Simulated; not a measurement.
# S6O2N4, r2SCAN: a self-consistent calculation at fixed positions

Program: an electronic-structure code (development build), plane waves with its own PAW datasets. The cell is a known structure type with other elements put in, at an estimated volume, with no exact symmetry. It was generated, and needn't be a real material.

## Input

Lengths are in Å, energies in eV and positions fractional. Keys for the starting density, mixing and convergence are left out.

```yaml
crystal:
  lattice:
    - [3.65941535, 4.49264486, 0.00465865]
    - [3.67850628, -4.50840037, 0.16659202]
    - [2.82620274, 0.10487036, -6.39928093]
  atoms:
    - { symbol: S, position: [0.442632, 0.267071, 0.796328] }
    - { symbol: S, position: [0.277507, 0.434057, 0.279901] }
    - { symbol: O, position: [0.212023, 0.171215, 0.986973] }
    - { symbol: O, position: [0.18649, 0.228689, 0.489405] }
    - { symbol: S, position: [0.448369, 0.970472, 0.667032] }
    - { symbol: S, position: [0.967442, 0.439173, 0.176276] }
    - { symbol: "N", position: [0.600078, 0.840658, 0.812279] }
    - { symbol: "N", position: [0.857503, 0.626499, 0.293665] }
    - { symbol: S, position: [0.746887, 0.978513, 0.910144] }
    - { symbol: S, position: [0.984996, 0.745574, 0.401369] }
    - { symbol: "N", position: [0.683176, 0.24565, 0.875824] }
    - { symbol: "N", position: [0.248507, 0.669534, 0.360934] }
kpoints:
  mp_grid: { grid: [4, 4, 3], shift: [0.5, 0.5, 0.0] }
magnetization:
  spin_polarized: false
scf:
  occupations: { method: gaussian, width: 0.0378 }
  lower_state_search: "off"
hamiltonian:
  pseudopotentials: { kind: paw }
  xc: r2scan
basis:
  ecutwfc: 500
```

## Result

- Free energy: -8102.6317 eV per cell, -675.2193 eV per atom (its zero depends on the PAW datasets)
- Energy extrapolated to zero smearing: -8102.6317 eV per cell
- Valence electrons: 68
- k-points at the start of the run: 24
- Spin: not polarised

Electrons near each atom are the smooth valence density's integral over a sphere (radii in Å: S 1.32, O 0.95, N 1.02). The spheres may overlap, only waves up to 11 Å⁻¹ are summed, and the values aren't ionic charges.

| Atom | Electrons |
|---|---|
| S 1 | 6.87 |
| S 2 | 6.78 |
| O 3 | 5.84 |
| O 4 | 5.78 |
| S 5 | 5.72 |
| S 6 | 5.85 |
| N 7 | 5.42 |
| N 8 | 5.61 |
| S 9 | 6.68 |
| S 10 | 7.00 |
| N 11 | 5.18 |
| N 12 | 5.25 |

Long-wave Fourier components of the smooth valence density, as its integral over the cell times exp(-iG·r), in electrons:

| h k l | d, Å | Re | Im |
|---|---|---|---|
| 0 0 1 | 6.460 | 1.18 | -0.84 |
| 0 1 0 | 5.462 | 0.54 | -6.04 |
| 1 0 0 | 5.370 | 0.40 | -6.40 |
| 1 0 1 | 5.002 | -12.5 | -9.81 |
| 0 1 1 | 4.926 | 13.1 | 10.3 |
| 1 -1 0 | 4.498 | 0.08 | 0.38 |
| 1 -1 1 | 3.754 | -1.81 | 1.94 |
| 0 1 -1 | 3.682 | -2.22 | -23.5 |
| 1 -1 -1 | 3.632 | 1.80 | 2.28 |
| 1 1 1 | 3.627 | 1.86 | -0.74 |
| 1 0 -1 | 3.596 | 2.50 | 23.9 |
| 1 1 0 | 3.390 | -15.3 | 4.24 |
| 1 0 2 | 3.276 | 3.22 | -8.01 |
| 0 0 2 | 3.230 | -2.72 | 15.5 |

This state isn't known to be the ground state.
